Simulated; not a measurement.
# NdBaFe2O5, r2SCAN: a self-consistent calculation at fixed positions

Program: an electronic-structure code (development build), plane waves with its own PAW datasets. The cell is strained, with displaced atoms. It was generated, and needn't be a real material.

## Input

Lengths are in Å, energies in eV and positions fractional. Keys for the starting density, mixing and convergence are left out.

```yaml
crystal:
  lattice:
    - [4.054974, -0.008166, -0.036883]
    - [-0.008156, 3.944538, 0.022228]
    - [-0.071164, 0.04294, 7.612258]
  atoms:
    - { symbol: Nd, position: [0.00182, 0.968678, 0.502893] }
    - { symbol: Ba, position: [0.997145, 0.996643, 0.011437] }
    - { symbol: Fe, position: [0.483936, 0.515548, 0.259983] }
    - { symbol: Fe, position: [0.479731, 0.498773, 0.747409] }
    - { symbol: O, position: [0.499845, 0.480586, 0.004713] }
    - { symbol: O, position: [0.493302, 0.006649, 0.30916] }
    - { symbol: O, position: [0.503068, 0.028122, 0.689175] }
    - { symbol: O, position: [0.976849, 0.479414, 0.323315] }
    - { symbol: O, position: [0.988393, 0.503344, 0.680257] }
kpoints:
  mp_grid: { grid: [5, 5, 3], shift: [0.5, 0.0, 0.5] }
magnetization:
  spin_polarized: false
scf:
  occupations: { method: fermi_dirac }
  lower_state_search: standard
hamiltonian:
  pseudopotentials: { kind: paw }
  xc: r2scan
basis:
  ecutwfc: 500
```

## Result

- Free energy: -25127.0043 eV per cell, -2791.8894 eV per atom (its zero depends on the PAW datasets)
- Valence electrons: 86
- Spin: not polarised

Electrons near each atom are the smooth valence density's integral over a sphere (radii in Å: Nd 1.40, Ba 1.40, Fe 1.40, O 0.95). The spheres may overlap, only waves up to 11 Å⁻¹ are summed, and the values aren't ionic charges.

| Atom | Electrons |
|---|---|
| Nd 1 | 11.50 |
| Ba 2 | 7.34 |
| Fe 3 | 15.93 |
| Fe 4 | 15.91 |
| O 5 | 5.67 |
| O 6 | 5.68 |
| O 7 | 5.67 |
| O 8 | 5.67 |
| O 9 | 5.67 |

Long-wave Fourier components of the smooth valence density, as the integral over the cell of the density times exp(-iG·r), in electrons:

| h k l | d, Å | Re | Im |
|---|---|---|---|
| 0 0 1 | 7.611 | -8.61 | -0.48 |
| 1 0 0 | 4.054 | -17.0 | -1.96 |
| 0 1 0 | 3.944 | -17.2 | 0.65 |
| 0 0 2 | 3.805 | -20.8 | -0.08 |
| 1 0 -1 | 3.606 | -8.51 | -0.25 |
| 1 0 1 | 3.551 | -7.72 | -0.08 |
| 0 1 1 | 3.518 | -5.35 | -1.76 |
| 0 1 -1 | 3.486 | -7.72 | -1.18 |
| 1 -1 0 | 2.833 | 17.6 | 0.18 |
| 1 1 0 | 2.822 | 17.9 | 2.72 |
| 1 0 -2 | 2.801 | 27.1 | 3.20 |
| 0 1 2 | 2.754 | 25.0 | -0.82 |
| 1 0 2 | 2.750 | 26.7 | 0.74 |
| 0 1 -2 | 2.723 | 24.7 | 2.09 |

This state isn't known to be the ground state. Spin polarisation was switched off, and a magnetic state may lie much lower.
